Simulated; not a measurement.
# N4S4Sr2C4H, a composed functional: a self-consistent calculation at fixed positions

Program: an electronic-structure code (development build), plane waves with its own PAW datasets. The cell is a crystal's, with a point defect. It was generated, and needn't be a real material.

## Input

Lengths are in Å, energies in eV and positions fractional. Keys for the starting density, mixing and convergence are left out.

```yaml
crystal:
  lattice:
    - [5.021133, 3.389608, 0.000883]
    - [5.057234, -3.443277, 0.004428]
    - [0.184287, 0.003376, -8.386555]
  atoms:
    - { symbol: "N", position: [0.731882, 0.165121, 0.444264] }
    - { symbol: "N", position: [0.847645, 0.27155, 0.051764] }
    - { symbol: "N", position: [0.284848, 0.833431, 0.555122] }
    - { symbol: "N", position: [0.161177, 0.729632, 0.943859] }
    - { symbol: S, position: [0.244952, 0.344806, 0.32244] }
    - { symbol: S, position: [0.65441, 0.7521, 0.17171] }
    - { symbol: S, position: [0.752362, 0.654102, 0.673844] }
    - { symbol: S, position: [0.343816, 0.23983, 0.824965] }
    - { symbol: Sr, position: [0.105679, 0.906098, 0.256875] }
    - { symbol: Sr, position: [0.896463, 0.107325, 0.740336] }
    - { symbol: C, position: [0.524469, 0.236642, 0.401169] }
    - { symbol: C, position: [0.767913, 0.473696, 0.102406] }
    - { symbol: C, position: [0.47905, 0.746377, 0.597746] }
    - { symbol: C, position: [0.242265, 0.520241, 0.900238] }
    - { symbol: H, position: [0.444586, 0.17589, 0.10067] }
kpoints:
  mp_grid: { grid: [3, 3, 2], shift: [0.0, 0.0, 0.0] }
magnetization:
  spin_polarized: false
scf:
  occupations: { method: gaussian, width: 0.167 }
  lower_state_search: "off"
hamiltonian:
  pseudopotentials: { kind: paw }
  xc: { exchange: slater, correlation: pbe }
basis:
  ecutwfc: 420
```

## Result

- Free energy: -12649.4683 eV per cell, -843.2979 eV per atom (its zero depends on the PAW datasets)
- Energy extrapolated to zero smearing: -12649.4467 eV per cell
- Valence electrons: 81
- k-points at the start of the run: 10
- Spin: not polarised

Electrons near each atom are the smooth valence density's integral over a sphere (radii in Å: N 1.02, S 1.32, Sr 1.40, C 1.06, H 0.66). The spheres may overlap, only waves up to 11 Å⁻¹ are summed, and the values aren't ionic charges.

| Atom | Electrons |
|---|---|
| N 1 | 5.14 |
| N 2 | 5.12 |
| N 3 | 5.31 |
| N 4 | 5.06 |
| S 5 | 5.41 |
| S 6 | 5.47 |
| S 7 | 5.52 |
| S 8 | 5.40 |
| Sr 9 | 7.94 |
| Sr 10 | 7.94 |
| C 11 | 4.48 |
| C 12 | 4.51 |
| C 13 | 4.81 |
| C 14 | 4.39 |
| H 15 | 0.44 |

Long-wave Fourier components of the smooth valence density, as the integral over the cell of the density times exp(-iG·r), in electrons:

| h k l | d, Å | Re | Im |
|---|---|---|---|
| 0 0 1 | 8.387 | -0.01 | -0.53 |
| 0 1 0 | 5.683 | 4.61 | -1.34 |
| 1 0 0 | 5.627 | 3.50 | -0.33 |
| 1 1 0 | 5.038 | 13.0 | -1.04 |
| 0 1 1 | 4.729 | -8.54 | -1.27 |
| 1 0 1 | 4.701 | 7.12 | -0.34 |
| 0 1 -1 | 4.680 | -7.46 | -0.09 |
| 1 0 -1 | 4.645 | 7.96 | -0.74 |
| 1 1 1 | 4.360 | -1.53 | 0.97 |
| 1 1 -1 | 4.278 | -1.58 | 0.01 |
| 0 0 2 | 4.193 | -4.79 | -1.09 |
| 1 -1 0 | 3.416 | -2.36 | 0.04 |
| 0 1 2 | 3.393 | 5.73 | 0.37 |
| 1 0 2 | 3.383 | 6.97 | 0.78 |

This state isn't known to be the ground state.
